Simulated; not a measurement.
# Sn2Sc2Pd4, a composed functional: a self-consistent calculation at fixed positions

Program: an electronic-structure code (development build), plane waves with its own PAW datasets. The cell is strained, with displaced atoms. It was generated, and needn't be a real material.

## Input

Lengths are in Å, energies in eV and positions fractional. Keys for the starting density, mixing and convergence are left out.

```yaml
crystal:
  lattice:
    - [-3.173221, -0.04791, 3.326997]
    - [3.308795, -0.043123, 3.462571]
    - [0.004787, 6.728152, -0.091034]
  atoms:
    - { symbol: Sn, position: [0.993721, 0.002565, 0.504656] }
    - { symbol: Sn, position: [0.525646, 0.509505, 0.033217] }
    - { symbol: Sc, position: [0.029154, 0.001917, 0.006302] }
    - { symbol: Sc, position: [0.503174, 0.476836, 0.491766] }
    - { symbol: Pd, position: [0.0249, 0.544217, 0.249619] }
    - { symbol: Pd, position: [0.467062, 0.006744, 0.770116] }
    - { symbol: Pd, position: [0.985028, 0.512755, 0.749749] }
    - { symbol: Pd, position: [0.536181, 0.999983, 0.247348] }
kpoints:
  mp_grid: { grid: [4, 4, 3], shift: [0.5, 0.5, 0.5] }
magnetization:
  spin_polarized: false
scf:
  occupations: { method: methfessel_paxton, width: 0.016 }
  lower_state_search: "off"
hamiltonian:
  pseudopotentials: { kind: paw }
  xc: { exchange: slater, correlation: none }
basis:
  ecutwfc: 420
```

## Result

- Free energy: -42493.7294 eV per cell, -5311.7162 eV per atom (its zero depends on the PAW datasets)
- Energy extrapolated to zero smearing: -42493.7294 eV per cell
- Valence electrons: 122
- k-points at the start of the run: 24
- Spin: not polarised

Electrons near each atom are the smooth valence density's integral over a sphere (radii in Å: Sn 1.40, Sc 1.40, Pd 1.40). The spheres may overlap, only waves up to 11 Å⁻¹ are summed, and the values aren't ionic charges.

| Atom | Electrons |
|---|---|
| Sn 1 | 12.31 |
| Sn 2 | 12.35 |
| Sc 3 | 9.59 |
| Sc 4 | 9.52 |
| Pd 5 | 17.37 |
| Pd 6 | 17.24 |
| Pd 7 | 17.22 |
| Pd 8 | 17.36 |

Long-wave Fourier components of the smooth valence density, as the integral over the cell of the density times exp(-iG·r), in electrons:

| h k l | d, Å | Re | Im |
|---|---|---|---|
| 0 0 1 | 6.726 | 2.10 | -3.17 |
| 0 1 0 | 4.784 | 0.72 | 3.83 |
| 1 0 0 | 4.592 | 0.45 | 0.17 |
| 0 1 -1 | 3.931 | -5.76 | -0.11 |
| 0 1 1 | 3.867 | 0.91 | 3.48 |
| 1 0 -1 | 3.828 | -8.88 | -3.23 |
| 1 0 1 | 3.758 | -3.40 | 1.81 |
| 1 1 0 | 3.392 | -17.8 | 3.73 |
| 0 0 2 | 3.363 | -19.4 | -1.32 |
| 1 -1 0 | 3.239 | -17.9 | -6.58 |
| 1 1 -1 | 3.062 | -11.5 | -1.01 |
| 1 1 1 | 2.996 | 7.17 | -7.21 |
| 1 -1 -1 | 2.921 | -7.47 | 0.12 |
| 1 -1 1 | 2.916 | 3.94 | -3.30 |

This state isn't known to be the ground state.
